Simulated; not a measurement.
# IH2, r2SCAN: a self-consistent calculation at fixed positions

Program: an electronic-structure code (development build), plane waves with its own PAW datasets. The system is an isolated atom, molecule or cluster in a periodic box.

## Input

Lengths are in Å, energies in eV and positions fractional. Keys for the starting density, mixing and convergence are left out.

```yaml
crystal:
  lattice:
    - [10.295586, 0.0, 0.0]
    - [0.0, 8.302222, 0.0]
    - [0.0, 0.0, 7.550648]
  atoms:
    - { symbol: I, position: [0.498393022, 0.491136051, 0.492345133] }
    - { symbol: H, position: [0.646029375, 0.561040973, 0.482651983] }
    - { symbol: H, position: [0.353970625, 0.438959027, 0.517348017] }
kpoints:
  mp_grid: { grid: [1, 1, 1], shift: [0.0, 0.0, 0.0] }
magnetization:
  spin_polarized: true
scf:
  occupations: { method: fermi_dirac }
hamiltonian:
  pseudopotentials: { kind: paw }
  xc: r2scan
basis:
  ecutwfc: 500
```

## Result

- Free energy: -7556.8464 eV per cell, -2518.9488 eV per atom (its zero depends on the PAW datasets)
- Energy extrapolated to zero smearing: -7556.8464 eV per cell
- Valence electrons: 19
- k-points at the start of the run: 1
- Spin: collinear
- Total spin moment of the cell: about -1.0 μB

Electrons near each atom are the smooth valence density's integral over a sphere (radii in Å: I 1.40, H 0.66). The spheres may overlap, only waves up to 11 Å⁻¹ are summed, and the values aren't ionic charges. The spin moments are the program's own, from other spheres that don't overlap.

| Atom | Electrons | Spin moment, μB |
|---|---|---|
| I 1 | 15.38 | -0.02 |
| H 2 | 0.66 | -0.30 |
| H 3 | 0.71 | -0.24 |

Long-wave Fourier components of the smooth valence density, as its integral over the cell times exp(-iG·r), in electrons:

| h k l | d, Å | Re | Im |
|---|---|---|---|
| 1 0 0 | 10.296 | -17.3 | -0.15 |
| 0 1 0 | 8.302 | -17.4 | -0.87 |
| 0 0 1 | 7.551 | -17.2 | -0.75 |
| 1 1 0 | 6.463 | 15.4 | 0.98 |
| 1 -1 0 | 6.463 | 16.4 | -0.69 |
| 1 0 1 | 6.089 | 15.9 | 0.85 |
| 1 0 -1 | 6.089 | 15.6 | -0.57 |
| 0 1 1 | 5.586 | 15.8 | 1.48 |
| 0 1 -1 | 5.586 | 15.8 | 0.10 |
| 2 0 0 | 5.148 | 13.6 | 0.28 |
| 1 1 1 | 4.910 | -14.2 | -1.55 |
| 1 1 -1 | 4.910 | -14.0 | -0.24 |
| 1 -1 1 | 4.910 | -15.1 | -0.03 |
| 1 -1 -1 | 4.910 | -14.9 | 1.28 |

This state isn't known to be the ground state.
